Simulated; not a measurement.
# Fe2Ge2Pr, PBE: a self-consistent calculation at fixed positions

Program: an electronic-structure code (development build), plane waves with its own PAW datasets. The cell is disordered. It was generated, and needn't be a real material.

## Input

Lengths are in Å, energies in eV and positions fractional. Keys for the starting density, mixing and convergence are left out.

```yaml
crystal:
  lattice:
    - [4.723639, 0.503201, -0.584663]
    - [0.230638, 5.043366, -0.594814]
    - [-1.526144, -0.121153, 4.236823]
  atoms:
    - { symbol: Fe, position: [0.812132, 0.45319, 0.620146] }
    - { symbol: Fe, position: [0.412422, 0.448986, 0.013515] }
    - { symbol: Ge, position: [0.097252, 0.315202, 0.249837] }
    - { symbol: Ge, position: [0.550722, 0.013932, 0.232263] }
    - { symbol: Pr, position: [0.211156, 0.840955, 0.540037] }
kpoints:
  mp_grid: { grid: [4, 4, 5], shift: [0.0, 0.0, 0.0] }
magnetization:
  spin_polarized: false
scf:
  occupations: { method: fermi_dirac }
  lower_state_search: "off"
hamiltonian:
  pseudopotentials: { kind: paw }
  xc: pbe
basis:
  ecutwfc: 420
```

## Result

- Free energy: -24483.3403 eV per cell, -4896.6681 eV per atom (its zero depends on the PAW datasets)
- Energy extrapolated to zero smearing: -24483.0758 eV per cell
- Valence electrons: 73
- k-points at the start of the run: 42
- Spin: not polarised

Electrons near each atom are the smooth valence density's integral over a sphere (radii in Å: Fe 1.40, Ge 1.40, Pr 1.40). The spheres may overlap, only waves up to 11 Å⁻¹ are summed, and the values aren't ionic charges.

| Atom | Electrons |
|---|---|
| Fe 1 | 15.45 |
| Fe 2 | 15.61 |
| Ge 3 | 13.15 |
| Ge 4 | 13.11 |
| Pr 5 | 10.56 |

Long-wave Fourier components of the smooth valence density, as the integral over the cell of the density times exp(-iG·r), in electrons:

| h k l | d, Å | Re | Im |
|---|---|---|---|
| 0 1 0 | 4.995 | -14.5 | -12.7 |
| 1 0 0 | 4.245 | -5.80 | -5.62 |
| 0 0 1 | 4.002 | -2.82 | -12.4 |
| 1 0 -1 | 3.882 | -7.67 | -14.1 |
| 1 1 0 | 3.421 | -5.42 | -6.23 |
| 1 1 -1 | 3.382 | -6.64 | 2.41 |
| 0 1 -1 | 3.268 | 4.28 | 5.62 |
| 1 -1 0 | 3.076 | -7.60 | 1.39 |
| 0 1 1 | 2.996 | -13.5 | -17.3 |
| 1 -1 -1 | 2.824 | -0.08 | 12.0 |
| 0 2 0 | 2.498 | 17.5 | 20.1 |
| 1 0 1 | 2.429 | -21.1 | -3.32 |
| 2 0 -1 | 2.349 | 29.3 | 20.0 |
| 1 2 -1 | 2.303 | -9.55 | -25.1 |

This state isn't known to be the ground state. Spin polarisation was switched off, and a magnetic state may lie much lower.
